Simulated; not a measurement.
# F8Sc2Li2, PBE: a self-consistent calculation at fixed positions

Program: an electronic-structure code (development build), plane waves with its own PAW datasets. The cell is strained, with displaced atoms. It was generated, and needn't be a real material.

## Input

Lengths are in Å, energies in eV and positions fractional. Keys for the starting density, mixing and convergence are left out.

```yaml
crystal:
  lattice:
    - [-0.033769, 5.104399, 0.022779]
    - [4.91419, -0.033769, -0.057796]
    - [2.498667, 2.512275, -5.081739]
  atoms:
    - { symbol: F, position: [0.12401, 0.338869, 0.910413] }
    - { symbol: F, position: [0.842193, 0.959715, 0.411419] }
    - { symbol: F, position: [0.481933, 0.755063, 0.903648] }
    - { symbol: F, position: [0.250756, 0.627804, 0.415816] }
    - { symbol: F, position: [0.866103, 0.662032, 0.09101] }
    - { symbol: F, position: [0.166465, 0.028296, 0.584014] }
    - { symbol: F, position: [0.528336, 0.238476, 0.084897] }
    - { symbol: F, position: [0.742988, 0.382917, 0.589485] }
    - { symbol: Sc, position: [0.870712, 0.616701, 0.760954] }
    - { symbol: Sc, position: [0.110887, 0.360053, 0.25289] }
    - { symbol: Li, position: [0.378741, 0.135891, 0.738392] }
    - { symbol: Li, position: [0.626584, 0.880807, 0.249728] }
kpoints:
  mp_grid: { grid: [4, 4, 4], shift: [0.0, 0.0, 0.5] }
magnetization:
  spin_polarized: false
scf:
  occupations: { method: fermi_dirac }
  lower_state_search: "off"
hamiltonian:
  pseudopotentials: { kind: paw }
  xc: pbe
basis:
  ecutwfc: 420
```

## Result

- Free energy: -11168.6387 eV per cell, -930.7199 eV per atom (its zero depends on the PAW datasets)
- Energy extrapolated to zero smearing: -11168.6387 eV per cell
- Valence electrons: 84
- k-points at the start of the run: 32
- Spin: not polarised

Electrons near each atom are the smooth valence density's integral over a sphere (radii in Å: F 0.96, Sc 1.40, Li 1.40). The spheres may overlap, only waves up to 11 Å⁻¹ are summed, and the values aren't ionic charges.

| Atom | Electrons |
|---|---|
| F 1 | 6.76 |
| F 2 | 6.77 |
| F 3 | 6.74 |
| F 4 | 6.74 |
| F 5 | 6.75 |
| F 6 | 6.76 |
| F 7 | 6.75 |
| F 8 | 6.75 |
| Sc 9 | 9.87 |
| Sc 10 | 9.73 |
| Li 11 | 3.79 |
| Li 12 | 3.96 |

Long-wave Fourier components of the smooth valence density, as its integral over the cell times exp(-iG·r), in electrons:

| h k l | d, Å | Re | Im |
|---|---|---|---|
| 0 0 1 | 5.063 | -0.08 | 0.36 |
| 1 0 0 | 4.574 | 11.1 | 1.22 |
| 1 0 1 | 4.542 | -11.2 | 0.23 |
| 0 1 1 | 4.461 | -11.6 | -1.86 |
| 0 1 0 | 4.380 | -10.6 | -0.12 |
| 1 -1 0 | 3.563 | 0.72 | -0.74 |
| 1 1 1 | 3.516 | -2.73 | 0.01 |
| 1 -1 -1 | 2.946 | -12.4 | 0.59 |
| 1 1 2 | 2.902 | 12.9 | 0.98 |
| 1 -1 1 | 2.883 | 12.8 | 0.08 |
| 1 1 0 | 2.874 | -13.8 | -1.71 |
| 1 0 -1 | 2.827 | -5.59 | 2.34 |
| 0 1 2 | 2.813 | -5.83 | -0.26 |
| 1 0 2 | 2.804 | 4.45 | 0.35 |

This state isn't known to be the ground state.
